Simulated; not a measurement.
# Yb2B2O6, PBE: a self-consistent calculation at fixed positions

Program: an electronic-structure code (development build), plane waves with its own PAW datasets. The cell is strained, with displaced atoms. It was generated, and needn't be a real material.

## Input

Lengths are in Å, energies in eV and positions fractional. Keys for the starting density, mixing and convergence are left out.

```yaml
crystal:
  lattice:
    - [2.53766, 4.436113, -0.006761]
    - [-2.501807, 4.415413, 0.011623]
    - [-0.032255, -2.947408, 5.503443]
  atoms:
    - { symbol: Yb, position: [0.003801, 0.005325, 0.003059] }
    - { symbol: Yb, position: [0.492473, 0.507193, 0.495238] }
    - { symbol: B, position: [0.244971, 0.253397, 0.757496] }
    - { symbol: B, position: [0.741808, 0.752306, 0.26184] }
    - { symbol: O, position: [0.526029, 0.25852, 0.742105] }
    - { symbol: O, position: [0.95737, 0.53749, 0.753048] }
    - { symbol: O, position: [0.247194, 0.970844, 0.749878] }
    - { symbol: O, position: [0.467443, 0.759116, 0.256049] }
    - { symbol: O, position: [0.032912, 0.465297, 0.248785] }
    - { symbol: O, position: [0.762767, 0.02527, 0.247464] }
kpoints:
  mp_grid: { grid: [4, 4, 3], shift: [0.5, 0.0, 0.5] }
magnetization:
  spin_polarized: true
  magnetic_field: 53.45
scf:
  occupations: { method: fermi_dirac }
hamiltonian:
  pseudopotentials: { kind: paw }
  xc: pbe
basis:
  ecutwfc: 420
```

## Result

- Free energy: -31318.8496 eV per cell, -3131.8850 eV per atom (its zero depends on the PAW datasets)
- Energy extrapolated to zero smearing: -31318.6765 eV per cell
- Valence electrons: 90
- k-points at the start of the run: 24
- Spin: collinear
- Total spin moment of the cell: about 2.0 μB

Electrons near each atom are the smooth valence density's integral over a sphere (radii in Å: Yb 1.40, B 1.15, O 0.95). The spheres may overlap, only waves up to 11 Å⁻¹ are summed, and the values aren't ionic charges. The spin moments are the program's own, from other spheres that don't overlap.

| Atom | Electrons | Spin moment, μB |
|---|---|---|
| Yb 1 | 21.99 | 0.79 |
| Yb 2 | 21.99 | 0.79 |
| B 3 | 4.51 | 0.00 |
| B 4 | 4.63 | 0.00 |
| O 5 | 5.77 | 0.05 |
| O 6 | 5.80 | 0.05 |
| O 7 | 5.84 | 0.04 |
| O 8 | 5.89 | 0.03 |
| O 9 | 5.81 | 0.05 |
| O 10 | 5.78 | 0.06 |

Long-wave Fourier components of the smooth valence density, as the integral over the cell of the density times exp(-iG·r), in electrons:

| h k l | d, Å | Re | Im |
|---|---|---|---|
| 0 0 1 | 5.505 | -0.31 | -1.00 |
| 1 1 -1 | 4.274 | -0.18 | -0.34 |
| 1 0 0 | 4.241 | 0.39 | -1.26 |
| 0 1 0 | 4.226 | 0.13 | 0.43 |
| 1 1 0 | 3.903 | 27.7 | -1.44 |
| 1 0 -1 | 3.889 | 28.5 | 0.48 |
| 0 1 -1 | 3.847 | 27.5 | -1.12 |
| 1 1 -2 | 3.017 | 39.5 | -0.44 |
| 0 1 1 | 3.010 | 40.4 | -1.70 |
| 1 0 1 | 3.000 | 40.6 | 0.27 |
| 0 0 2 | 2.752 | 3.32 | 0.44 |
| 1 1 1 | 2.648 | -0.18 | -1.49 |
| 1 0 -2 | 2.648 | -0.47 | 0.20 |
| 0 1 -2 | 2.625 | 0.81 | 1.65 |

This state isn't known to be the ground state.
